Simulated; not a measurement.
# KDySb2, r2SCAN +U with spin-orbit coupling: a self-consistent calculation at fixed positions

Program: an electronic-structure code (development build), plane waves with its own PAW datasets. The cell is a known structure type with other elements put in, at an estimated volume. It was generated, and needn't be a real material.

## Input

Lengths are in Å, energies in eV and positions fractional. Keys for the starting density, mixing and convergence are left out.

```yaml
crystal:
  lattice:
    - [2.075189, -3.594331, 0.0]
    - [-2.075189, 1.198107, 7.511828]
    - [-2.075189, -3.594331, 0.0]
  atoms:
    - { symbol: K, position: [0.0, 0.0, 0.0] }
    - { symbol: Dy, position: [0.0, 0.5, 0.5], spin: 5, spin_axis: [0.5, -0.86603, 0.0] }
    - { symbol: Sb, position: [0.469, 0.7035, 0.7655] }
    - { symbol: Sb, position: [0.531, 0.2965, 0.2345] }
kpoints:
  mp_grid: { grid: [5, 3, 5], shift: [0.0, 0.5, 0.0] }
magnetization:
  noncollinear: true
  spin_orbit: true
scf:
  occupations: { method: gaussian, width: 0.1239 }
hamiltonian:
  pseudopotentials: { kind: paw_fr }
  xc: r2scan
  hubbard:
    sites: [{ species: Dy, l: f, u: 7.49, j: 0.64 }]
    projectors: all-electron-ortho-atomic
basis:
  ecutwfc: 500
```

## Result

- Free energy: -25118.1012 eV per cell, -6279.5253 eV per atom (its zero depends on the PAW datasets)
- Energy extrapolated to zero smearing: -25118.0933 eV per cell
- Valence electrons: 59
- k-points at the start of the run: 38
- Spin: spinor wavefunctions
- Total spin moment of the cell: about (2.5, -4.2, 0.0) μB

Electrons near each atom are the smooth valence density's integral over a sphere (radii in Å: K 1.40, Dy 1.40, Sb 1.40). The spheres may overlap, only waves up to 11 Å⁻¹ are summed, and the values aren't ionic charges. The spin moments are the program's own, under a smooth weight round each atom that overlaps its neighbours', so an atom can show some of a neighbour's spin and they needn't add up to the total.

| Atom | Electrons | Spin moment (x, y, z), μB |
|---|---|---|
| K 1 | 7.92 | 0.00, 0.01, 0.00 |
| Dy 2 | 18.02 | 2.41, -4.17, 0.00 |
| Sb 3 | 13.33 | -0.01, 0.01, 0.00 |
| Sb 4 | 13.33 | -0.01, 0.01, 0.00 |

Eigenvalues of the Hubbard occupation matrices (spin and orbital together):

- Dy 2 4f: 0.00 0.00 0.00 0.01 0.01 0.99 1.00 1.00 1.00 1.00 1.00 1.00 1.00 1.00

Long-wave Fourier components of the smooth valence density, as its integral over the cell times exp(-iG·r), in electrons:

| h k l | d, Å | Re | Im |
|---|---|---|---|
| 0 1 0 | 7.512 | -18.1 | 0.00 |
| 0 2 0 | 3.756 | 2.76 | 0.00 |
| 0 0 1 | 3.550 | -6.19 | 0.00 |
| 1 -1 0 | 3.550 | -6.19 | 0.00 |
| 1 0 1 | 3.550 | -6.19 | 0.00 |
| 0 1 1 | 3.424 | -0.10 | 0.00 |
| 1 0 0 | 3.424 | -0.10 | 0.00 |
| 1 -1 1 | 3.424 | -0.10 | 0.00 |
| 1 1 1 | 3.030 | 34.3 | 0.00 |
| 0 1 -1 | 3.030 | 34.3 | 0.00 |
| 1 -2 0 | 3.030 | 34.3 | 0.00 |
| 0 2 1 | 2.810 | 0.74 | 0.00 |
| 1 1 0 | 2.810 | 0.75 | 0.00 |
| 1 -2 1 | 2.810 | 0.75 | 0.00 |

This state isn't known to be the ground state. An open f shell has many self-consistent states, and a run often ends in a higher one.
